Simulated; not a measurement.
# Mo2O8Cl2Cr2, LDA: a self-consistent calculation at fixed positions

Program: an electronic-structure code (development build), plane waves with its own PAW datasets. The cell is a known structure type with other elements put in, at an estimated volume. It was generated, and needn't be a real material.

## Input

Lengths are in Å, energies in eV and positions fractional. Keys for the starting density, mixing and convergence are left out.

```yaml
crystal:
  lattice:
    - [6.72368976, 0.0, 0.0]
    - [0.0, 6.72368976, 0.0]
    - [0.0, 0.0, 5.11822753]
  atoms:
    - { symbol: Mo, position: [0.75, 0.25, 0.0] }
    - { symbol: Mo, position: [0.25, 0.75, 0.0] }
    - { symbol: O, position: [0.25, 0.9608, 0.2067] }
    - { symbol: O, position: [0.5392, 0.25, 0.2067] }
    - { symbol: O, position: [0.25, 0.5392, 0.2067] }
    - { symbol: O, position: [0.9608, 0.25, 0.2067] }
    - { symbol: O, position: [0.75, 0.0392, 0.7933] }
    - { symbol: O, position: [0.0392, 0.75, 0.7933] }
    - { symbol: O, position: [0.75, 0.4608, 0.7933] }
    - { symbol: O, position: [0.4608, 0.75, 0.7933] }
    - { symbol: Cl, position: [0.25, 0.25, 0.7091] }
    - { symbol: Cl, position: [0.75, 0.75, 0.2909] }
    - { symbol: Cr, position: [0.25, 0.25, 0.2704] }
    - { symbol: Cr, position: [0.75, 0.75, 0.7296] }
kpoints:
  mp_grid: { grid: [3, 3, 4], shift: [0.5, 0.5, 0.0] }
magnetization:
  spin_polarized: false
scf:
  occupations: { method: fermi_dirac }
  lower_state_search: "off"
hamiltonian:
  pseudopotentials: { kind: paw }
  xc: lda
basis:
  ecutwfc: 420
```

## Result

- Free energy: -22863.1198 eV per cell, -1633.0800 eV per atom (its zero depends on the PAW datasets)
- Energy extrapolated to zero smearing: -22862.8628 eV per cell
- Valence electrons: 118
- k-points at the start of the run: 9
- Spin: not polarised

Electrons near each atom are the smooth valence density's integral over a sphere (radii in Å: Mo 1.40, O 0.95, Cl 1.28, Cr 1.40). The spheres may overlap, only waves up to 11 Å⁻¹ are summed, and the values aren't ionic charges.

| Atom | Electrons |
|---|---|
| Mo 1 | 14.39 |
| Mo 2 | 14.39 |
| O 3 | 5.71 |
| O 4 | 5.71 |
| O 5 | 5.71 |
| O 6 | 5.71 |
| O 7 | 5.71 |
| O 8 | 5.71 |
| O 9 | 5.71 |
| O 10 | 5.71 |
| Cl 11 | 6.17 |
| Cl 12 | 6.17 |
| Cr 13 | 13.74 |
| Cr 14 | 13.74 |

Long-wave Fourier components of the smooth valence density, as its integral over the cell times exp(-iG·r), in electrons:

| h k l | d, Å | Re | Im |
|---|---|---|---|
| 0 0 1 | 5.118 | 27.3 | 0.00 |
| 1 1 0 | 4.754 | -2.13 | 0.00 |
| 1 -1 0 | 4.754 | 2.13 | 0.00 |
| 0 1 1 | 4.072 | -27.1 | 0.00 |
| 0 1 -1 | 4.072 | 27.1 | 0.00 |
| 1 0 1 | 4.072 | -27.1 | 0.00 |
| 1 0 -1 | 4.072 | 27.1 | 0.00 |
| 1 1 1 | 3.483 | 24.3 | 0.00 |
| 1 1 -1 | 3.483 | 24.3 | 0.00 |
| 1 -1 1 | 3.483 | -24.3 | 0.00 |
| 1 -1 -1 | 3.483 | -24.3 | 0.00 |
| 0 2 0 | 3.362 | -46.4 | 0.00 |
| 2 0 0 | 3.362 | -46.4 | 0.00 |
| 0 2 1 | 2.810 | -10.6 | 0.00 |

This state isn't known to be the ground state.
